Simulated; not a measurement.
# Pt2Al4, PBE: a self-consistent calculation at fixed positions

Program: an electronic-structure code (development build), plane waves with its own PAW datasets. The cell is disordered. It was generated, and needn't be a real material.

## Input

Lengths are in Å, energies in eV and positions fractional. Keys for the starting density, mixing and convergence are left out.

```yaml
crystal:
  lattice:
    - [5.257345, -0.305988, 0.365812]
    - [-0.179876, 4.679655, 0.421051]
    - [-1.230811, -0.365112, 4.223863]
  atoms:
    - { symbol: Pt, position: [0.640216, 0.118654, 0.440755] }
    - { symbol: Pt, position: [0.137185, 0.706968, 0.848863] }
    - { symbol: Al, position: [0.928796, 0.20079, 0.01181] }
    - { symbol: Al, position: [0.591036, 0.609542, 0.713168] }
    - { symbol: Al, position: [0.18557, 0.215289, 0.575686] }
    - { symbol: Al, position: [0.846398, 0.66033, 0.276139] }
kpoints:
  mp_grid: { grid: [4, 4, 4], shift: [0.0, 0.0, 0.5] }
magnetization:
  spin_polarized: false
scf:
  occupations: { method: fermi_dirac }
  lower_state_search: "off"
hamiltonian:
  pseudopotentials: { kind: paw }
  xc: pbe
basis:
  ecutwfc: 420
```

## Result

- Free energy: -27198.5577 eV per cell, -4533.0930 eV per atom (its zero depends on the PAW datasets)
- Energy extrapolated to zero smearing: -27198.5248 eV per cell
- Valence electrons: 48
- k-points at the start of the run: 32
- Spin: not polarised

Electrons near each atom are the smooth valence density's integral over a sphere (radii in Å: Pt 1.40, Al 1.40). The spheres may overlap, only waves up to 11 Å⁻¹ are summed, and the values aren't ionic charges.

| Atom | Electrons |
|---|---|
| Pt 1 | 17.02 |
| Pt 2 | 17.02 |
| Al 3 | 2.30 |
| Al 4 | 2.21 |
| Al 5 | 2.20 |
| Al 6 | 2.29 |

Long-wave Fourier components of the smooth valence density, as its integral over the cell times exp(-iG·r), in electrons:

| h k l | d, Å | Re | Im |
|---|---|---|---|
| 1 0 0 | 5.145 | 1.95 | 1.67 |
| 0 1 0 | 4.683 | 5.56 | 3.44 |
| 0 0 1 | 4.319 | -5.25 | 6.76 |
| 1 0 -1 | 3.706 | 0.86 | -22.5 |
| 1 -1 0 | 3.627 | -21.9 | -3.30 |
| 1 1 0 | 3.320 | 6.66 | 20.1 |
| 0 1 -1 | 3.182 | 2.02 | 19.0 |
| 0 1 1 | 3.168 | -20.8 | 7.75 |
| 1 0 1 | 3.016 | 21.1 | -4.49 |
| 1 -1 -1 | 2.994 | -0.09 | 0.04 |
| 1 1 -1 | 2.825 | 6.07 | -9.29 |
| 1 -1 1 | 2.602 | 7.01 | -6.70 |
| 2 0 0 | 2.572 | -3.14 | -18.0 |
| 1 1 1 | 2.474 | -0.27 | -0.11 |

This state isn't known to be the ground state.
